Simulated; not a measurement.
# ErS2RbAl3As3, r2SCAN: a self-consistent calculation at fixed positions

Program: an electronic-structure code (development build), plane waves with its own PAW datasets. The cell is a stack of two films. It was generated, and needn't be a real material.

## Input

Lengths are in Å, energies in eV and positions fractional. Keys for the starting density, mixing and convergence are left out.

```yaml
crystal:
  lattice:
    - [3.994918, 0.041738, 0.054567]
    - [2.033602, 3.478924, 0.148815]
    - [0.246139, 0.633007, 17.92934]
  atoms:
    - { symbol: Er, position: [0.614172, 0.608934, 0.390208] }
    - { symbol: S, position: [0.594044, 0.63693, 0.031154] }
    - { symbol: S, position: [0.940145, 0.979078, 0.302642] }
    - { symbol: Rb, position: [0.354833, 0.214786, 0.161813] }
    - { symbol: Al, position: [0.281272, 0.10876, 0.499432] }
    - { symbol: Al, position: [0.676243, 0.432691, 0.675285] }
    - { symbol: Al, position: [0.990865, 0.720506, 0.87549] }
    - { symbol: As, position: [0.707239, 0.432339, 0.527009] }
    - { symbol: As, position: [0.958591, 0.805406, 0.693452] }
    - { symbol: As, position: [0.247682, 0.110123, 0.900161] }
kpoints:
  mp_grid: { grid: [5, 5, 1], shift: [0.5, 0.0, 0.0] }
magnetization:
  spin_polarized: false
scf:
  occupations: { method: fermi_dirac, width: 0.0691 }
  lower_state_search: standard
hamiltonian:
  pseudopotentials: { kind: paw }
  xc: r2scan
basis:
  ecutwfc: 500
```

## Result

- Free energy: -33403.9468 eV per cell, -3340.3947 eV per atom (its zero depends on the PAW datasets)
- Energy extrapolated to zero smearing: -33403.8288 eV per cell
- Valence electrons: 97
- k-points at the start of the run: 13
- Spin: not polarised

Electrons near each atom are the smooth valence density's integral over a sphere (radii in Å: Er 1.40, S 1.32, Rb 1.40, Al 1.40, As 1.40). The spheres may overlap, only waves up to 11 Å⁻¹ are summed, and the values aren't ionic charges.

| Atom | Electrons |
|---|---|
| Er 1 | 20.12 |
| S 2 | 5.04 |
| S 3 | 5.34 |
| Rb 4 | 7.48 |
| Al 5 | 2.64 |
| Al 6 | 2.35 |
| Al 7 | 2.25 |
| As 8 | 14.68 |
| As 9 | 14.40 |
| As 10 | 14.26 |

Long-wave Fourier components of the smooth valence density, as its integral over the cell times exp(-iG·r), in electrons:

| h k l | d, Å | Re | Im |
|---|---|---|---|
| 0 0 1 | 17.891 | -18.1 | 1.67 |
| 0 0 2 | 8.946 | 9.24 | 14.4 |
| 0 0 3 | 5.964 | 5.24 | -3.95 |
| 0 0 4 | 4.473 | -14.7 | 17.2 |
| 0 0 5 | 3.578 | -16.1 | 11.6 |
| 1 1 0 | 3.486 | 2.38 | -21.5 |
| 1 1 1 | 3.460 | -28.8 | 6.25 |
| 0 1 0 | 3.451 | -7.97 | 6.77 |
| 0 1 1 | 3.434 | 19.9 | -1.31 |
| 1 0 0 | 3.428 | -6.34 | 11.9 |
| 1 1 -1 | 3.385 | -6.28 | 10.6 |
| 1 0 -1 | 3.374 | -1.93 | -45.5 |
| 1 0 1 | 3.359 | 10.1 | -10.8 |
| 0 1 -1 | 3.345 | 23.5 | -21.6 |

This state isn't known to be the ground state.
